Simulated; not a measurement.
# Al2P2Ir, a composed functional: a self-consistent calculation at fixed positions

Program: an electronic-structure code (development build), plane waves with its own PAW datasets. The cell is a crystal's, with a point defect. It was generated, and needn't be a real material.

## Input

Lengths are in Å, energies in eV and positions fractional. Keys for the starting density, mixing and convergence are left out.

```yaml
crystal:
  lattice:
    - [-2.859545, 5.683986, 2.842348]
    - [2.854297, -0.00344, 2.843981]
    - [2.854077, 2.840869, -0.00322]
  atoms:
    - { symbol: Al, position: [0.043591, 0.043706, 0.970494] }
    - { symbol: Al, position: [0.504668, 0.492136, 0.982655] }
    - { symbol: P, position: [0.11107, 0.319644, 0.26913] }
    - { symbol: P, position: [0.608157, 0.854868, 0.244433] }
    - { symbol: Ir, position: [0.755475, 0.324635, 0.459665] }
kpoints:
  mp_grid: { grid: [2, 3, 4], shift: [0, 0, 0] }
magnetization:
  spin_polarized: false
scf:
  occupations: { method: cold, width: 0.0606 }
hamiltonian:
  pseudopotentials: { kind: paw }
  xc: { preset: r2scan0, exx: 0.298 }
basis:
  ecutwfc: 500
```

## Result

The hybrid ran on the mesh above. Its free energy and density were then corrected to a 3×5×6 mesh, by adding the change that an r2SCAN run showed between the two meshes.

- Free energy: -14542.7173 eV per cell, -2908.5435 eV per atom (its zero depends on the PAW datasets)
- Valence electrons: 33
- k-points at the start of the run: 14
- Spin: not polarised

Electrons near each atom are the smooth valence density's integral over a sphere (radii in Å: Al 1.40, P 1.39, Ir 1.40). The spheres may overlap, only waves up to 11 Å⁻¹ are summed, and the values aren't ionic charges.

| Atom | Electrons |
|---|---|
| Al 1 | 2.23 |
| Al 2 | 2.16 |
| P 3 | 4.92 |
| P 4 | 5.00 |
| Ir 5 | 16.25 |

Long-wave Fourier components of the smooth valence density, as its integral over the cell times exp(-iG·r), in electrons:

| h k l | d, Å | Re | Im |
|---|---|---|---|
| 1 0 0 | 6.577 | 0.38 | 14.6 |
| 0 1 1 | 3.439 | 2.29 | 10.7 |
| 0 1 0 | 3.433 | -4.77 | -10.5 |
| 1 0 1 | 3.430 | 2.09 | -10.9 |
| 1 -1 0 | 3.290 | -8.05 | -0.55 |
| 0 0 1 | 3.290 | -9.52 | -6.86 |
| 2 0 0 | 3.289 | -8.86 | -3.84 |
| 1 1 1 | 3.285 | -10.6 | 6.65 |
| 1 -1 -1 | 2.856 | 6.82 | 1.96 |
| 1 1 0 | 2.845 | 5.98 | -5.96 |
| 2 0 1 | 2.842 | 6.86 | 1.10 |
| 1 0 -1 | 2.616 | -2.47 | -8.18 |
| 2 -1 0 | 2.616 | 3.87 | -8.20 |
| 2 1 1 | 2.608 | -2.40 | -8.21 |

This state isn't known to be the ground state.
